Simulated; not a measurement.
# ReIrO6Sr2, PBEsol: a self-consistent calculation at fixed positions

Program: an electronic-structure code (development build), plane waves with its own PAW datasets. The cell is a known structure type with other elements put in, at an estimated volume. It was generated, and needn't be a real material.

## Input

Lengths are in Å, energies in eV and positions fractional. Keys for the starting density, mixing and convergence are left out.

```yaml
crystal:
  lattice:
    - [0.0, 5.531954, 0.0]
    - [5.531954, 0.0, 0.0]
    - [2.765977, 2.765977, -3.949493]
  atoms:
    - { symbol: Re, position: [0.5, 0.5, 0.0] }
    - { symbol: Ir, position: [0.0, 0.0, 0.0] }
    - { symbol: O, position: [0.2277, 0.2861, 0.0] }
    - { symbol: O, position: [0.2861, 0.7723, 0.0] }
    - { symbol: O, position: [0.7723, 0.7139, 0.0] }
    - { symbol: O, position: [0.7139, 0.2277, 0.0] }
    - { symbol: O, position: [0.2571, 0.2571, 0.4858] }
    - { symbol: O, position: [0.7429, 0.7429, 0.5142] }
    - { symbol: Sr, position: [0.75, 0.25, 0.5] }
    - { symbol: Sr, position: [0.25, 0.75, 0.5] }
kpoints:
  mp_grid: { grid: [4, 4, 5], shift: [0.0, 0.0, 0.0] }
magnetization:
  spin_polarized: false
scf:
  occupations: { method: gaussian, width: 0.1917 }
  lower_state_search: "off"
hamiltonian:
  pseudopotentials: { kind: paw }
  xc: pbesol
basis:
  ecutwfc: 420
```

## Result

- Free energy: -32889.2777 eV per cell, -3288.9278 eV per atom (its zero depends on the PAW datasets)
- Energy extrapolated to zero smearing: -32889.1967 eV per cell
- Valence electrons: 88
- k-points at the start of the run: 42
- Spin: not polarised

Electrons near each atom are the smooth valence density's integral over a sphere (radii in Å: Re 1.40, Ir 1.40, O 0.95, Sr 1.40). The spheres may overlap, only waves up to 11 Å⁻¹ are summed, and the values aren't ionic charges.

| Atom | Electrons |
|---|---|
| Re 1 | 14.87 |
| Ir 2 | 16.46 |
| O 3 | 5.77 |
| O 4 | 5.77 |
| O 5 | 5.77 |
| O 6 | 5.77 |
| O 7 | 5.76 |
| O 8 | 5.76 |
| Sr 9 | 8.07 |
| Sr 10 | 8.07 |

Long-wave Fourier components of the smooth valence density, as its integral over the cell times exp(-iG·r), in electrons:

| h k l | d, Å | Re | Im |
|---|---|---|---|
| 0 1 0 | 4.531 | 0.62 | 0.00 |
| 0 1 1 | 4.531 | 0.62 | 0.00 |
| 1 0 0 | 4.531 | 0.62 | 0.00 |
| 1 0 1 | 4.531 | 0.62 | 0.00 |
| 0 0 1 | 3.950 | 20.4 | 0.00 |
| 1 1 1 | 3.912 | 19.6 | 0.00 |
| 1 -1 0 | 3.912 | 19.6 | 0.00 |
| 1 1 0 | 2.779 | 15.9 | 0.00 |
| 1 1 2 | 2.779 | 15.9 | 0.00 |
| 1 -1 1 | 2.779 | 15.9 | 0.00 |
| 1 -1 -1 | 2.779 | 15.9 | 0.00 |
| 0 2 1 | 2.766 | 17.5 | 0.00 |
| 2 0 1 | 2.766 | 17.5 | 0.00 |
| 0 1 2 | 2.377 | 1.83 | 0.00 |

This state isn't known to be the ground state.
